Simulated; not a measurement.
# S8Mo6Tb, a composed functional: a self-consistent calculation at fixed positions

Program: an electronic-structure code (development build), plane waves with its own PAW datasets. The cell is a known structure type with other elements put in, then strained and with its atoms displaced. It was generated, and needn't be a real material.

## Input

Lengths are in Å, energies in eV and positions fractional. Keys for the starting density, mixing and convergence are left out.

```yaml
crystal:
  lattice:
    - [6.356502, -0.011768, -0.051527]
    - [0.099393, 6.534306, 0.049145]
    - [0.059446, 0.16214, 6.494597]
  atoms:
    - { symbol: S, position: [0.386391, 0.125755, 0.748613] }
    - { symbol: S, position: [0.744232, 0.368341, 0.112062] }
    - { symbol: S, position: [0.10234, 0.698146, 0.389053] }
    - { symbol: S, position: [0.606568, 0.849923, 0.263289] }
    - { symbol: S, position: [0.261441, 0.607299, 0.890073] }
    - { symbol: S, position: [0.873433, 0.271302, 0.623259] }
    - { symbol: S, position: [0.254931, 0.250351, 0.249786] }
    - { symbol: S, position: [0.762484, 0.74641, 0.759664] }
    - { symbol: Mo, position: [0.220662, 0.406955, 0.530662] }
    - { symbol: Mo, position: [0.565598, 0.224567, 0.416122] }
    - { symbol: Mo, position: [0.418003, 0.550652, 0.231463] }
    - { symbol: Mo, position: [0.756768, 0.593, 0.445368] }
    - { symbol: Mo, position: [0.44025, 0.762588, 0.581776] }
    - { symbol: Mo, position: [0.552348, 0.452847, 0.775518] }
    - { symbol: Tb, position: [0.983404, 0.995014, 0.018995] }
kpoints:
  mp_grid: { grid: [3, 3, 3], shift: [0.5, 0.0, 0.0] }
magnetization:
  spin_polarized: false
scf:
  occupations: { method: fermi_dirac }
  lower_state_search: "off"
hamiltonian:
  pseudopotentials: { kind: paw }
  xc: { exchange: b88, correlation: lyp }
basis:
  ecutwfc: 420
```

## Result

- Free energy: -47037.0538 eV per cell, -3135.8036 eV per atom (its zero depends on the PAW datasets)
- Energy extrapolated to zero smearing: -47036.7796 eV per cell
- Valence electrons: 151
- k-points at the start of the run: 14
- Spin: not polarised

Electrons near each atom are the smooth valence density's integral over a sphere (radii in Å: S 1.32, Mo 1.40, Tb 1.40). The spheres may overlap, only waves up to 11 Å⁻¹ are summed, and the values aren't ionic charges.

| Atom | Electrons |
|---|---|
| S 1 | 5.54 |
| S 2 | 5.53 |
| S 3 | 5.83 |
| S 4 | 5.83 |
| S 5 | 5.67 |
| S 6 | 5.61 |
| S 7 | 6.05 |
| S 8 | 5.73 |
| Mo 9 | 13.49 |
| Mo 10 | 13.15 |
| Mo 11 | 13.43 |
| Mo 12 | 13.43 |
| Mo 13 | 13.22 |
| Mo 14 | 13.29 |
| Tb 15 | 16.75 |

Long-wave Fourier components of the smooth valence density, as its integral over the cell times exp(-iG·r), in electrons:

| h k l | d, Å | Re | Im |
|---|---|---|---|
| 0 1 0 | 6.531 | -27.3 | 0.57 |
| 0 0 1 | 6.493 | -24.5 | -3.70 |
| 1 0 0 | 6.356 | -25.6 | 0.69 |
| 0 1 1 | 4.682 | 22.3 | -0.23 |
| 1 1 0 | 4.586 | 21.1 | 3.48 |
| 1 0 1 | 4.543 | 21.7 | -0.57 |
| 1 0 -1 | 4.541 | 22.1 | 3.07 |
| 0 1 -1 | 4.532 | 24.5 | 0.23 |
| 1 -1 0 | 4.525 | 25.8 | 4.16 |
| 1 1 1 | 3.788 | 31.6 | 2.03 |
| 1 -1 -1 | 3.752 | 14.7 | 0.48 |
| 1 1 -1 | 3.705 | 17.0 | 2.40 |
| 1 -1 1 | 3.675 | 16.6 | -1.35 |
| 0 2 0 | 3.266 | 4.43 | -2.14 |

This state isn't known to be the ground state.
